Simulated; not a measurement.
# F8P2Sc2, r2SCAN: a self-consistent calculation at fixed positions

Program: an electronic-structure code (development build), plane waves with its own PAW datasets. The cell is a known structure type with other elements put in, then strained and with its atoms displaced. It was generated, and needn't be a real material.

## Input

Lengths are in Å, energies in eV and positions fractional. Keys for the starting density, mixing and convergence are left out.

```yaml
crystal:
  lattice:
    - [-3.440668, 3.366097, 3.030549]
    - [3.315689, -3.362988, 2.885178]
    - [3.619062, 3.541381, -3.02702]
  atoms:
    - { symbol: F, position: [0.540064, 0.348419, 0.19526] }
    - { symbol: F, position: [0.097643, 0.416635, 0.316678] }
    - { symbol: F, position: [0.141604, 0.346857, 0.810443] }
    - { symbol: F, position: [0.103638, 0.790922, 0.694875] }
    - { symbol: F, position: [0.212212, 0.900727, 0.301237] }
    - { symbol: F, position: [0.644924, 0.447997, 0.796816] }
    - { symbol: F, position: [0.590849, 0.894576, 0.697375] }
    - { symbol: F, position: [0.647328, 0.861525, 0.200837] }
    - { symbol: P, position: [0.501224, 0.498525, 0.999752] }
    - { symbol: P, position: [0.241398, 0.741807, 0.50066] }
    - { symbol: Sc, position: [0.00857, 0.006006, 0.001954] }
    - { symbol: Sc, position: [0.731168, 0.242363, 0.506842] }
kpoints:
  mp_grid: { grid: [4, 4, 4], shift: [0.5, 0.0, 0.5] }
magnetization:
  spin_polarized: false
scf:
  occupations: { method: fermi_dirac }
  lower_state_search: "off"
hamiltonian:
  pseudopotentials: { kind: paw }
  xc: r2scan
basis:
  ecutwfc: 500
```

## Result

- Free energy: -12267.2612 eV per cell, -1022.2718 eV per atom (its zero depends on the PAW datasets)
- Energy extrapolated to zero smearing: -12267.1005 eV per cell
- Valence electrons: 88
- k-points at the start of the run: 32
- Spin: not polarised

Electrons near each atom are the smooth valence density's integral over a sphere (radii in Å: F 0.96, P 1.39, Sc 1.40). The spheres may overlap, only waves up to 11 Å⁻¹ are summed, and the values aren't ionic charges.

| Atom | Electrons |
|---|---|
| F 1 | 6.90 |
| F 2 | 6.96 |
| F 3 | 6.87 |
| F 4 | 6.90 |
| F 5 | 6.88 |
| F 6 | 6.88 |
| F 7 | 6.88 |
| F 8 | 6.86 |
| P 9 | 8.03 |
| P 10 | 9.35 |
| Sc 11 | 9.75 |
| Sc 12 | 9.85 |

Long-wave Fourier components of the smooth valence density, as its integral over the cell times exp(-iG·r), in electrons:

| h k l | d, Å | Re | Im |
|---|---|---|---|
| 0 0 1 | 5.019 | -0.44 | 0.45 |
| 1 -1 0 | 4.766 | -1.94 | -0.56 |
| 1 0 -1 | 4.591 | 3.72 | -3.17 |
| 1 0 0 | 4.495 | 0.99 | 1.46 |
| 0 1 -1 | 4.484 | 2.22 | 2.34 |
| 0 1 0 | 4.406 | 2.71 | -2.61 |
| 1 -1 -1 | 3.462 | 24.1 | 0.27 |
| 1 -1 1 | 3.450 | 23.8 | 0.48 |
| 1 1 -1 | 2.956 | -0.91 | -2.29 |
| 1 0 -2 | 2.831 | -2.03 | -3.68 |
| 0 1 -2 | 2.802 | -2.13 | 1.73 |
| 1 0 1 | 2.764 | -1.51 | 1.67 |
| 0 1 1 | 2.745 | -0.92 | -3.13 |
| 2 -1 -1 | 2.740 | -1.83 | -3.26 |

This state isn't known to be the ground state.
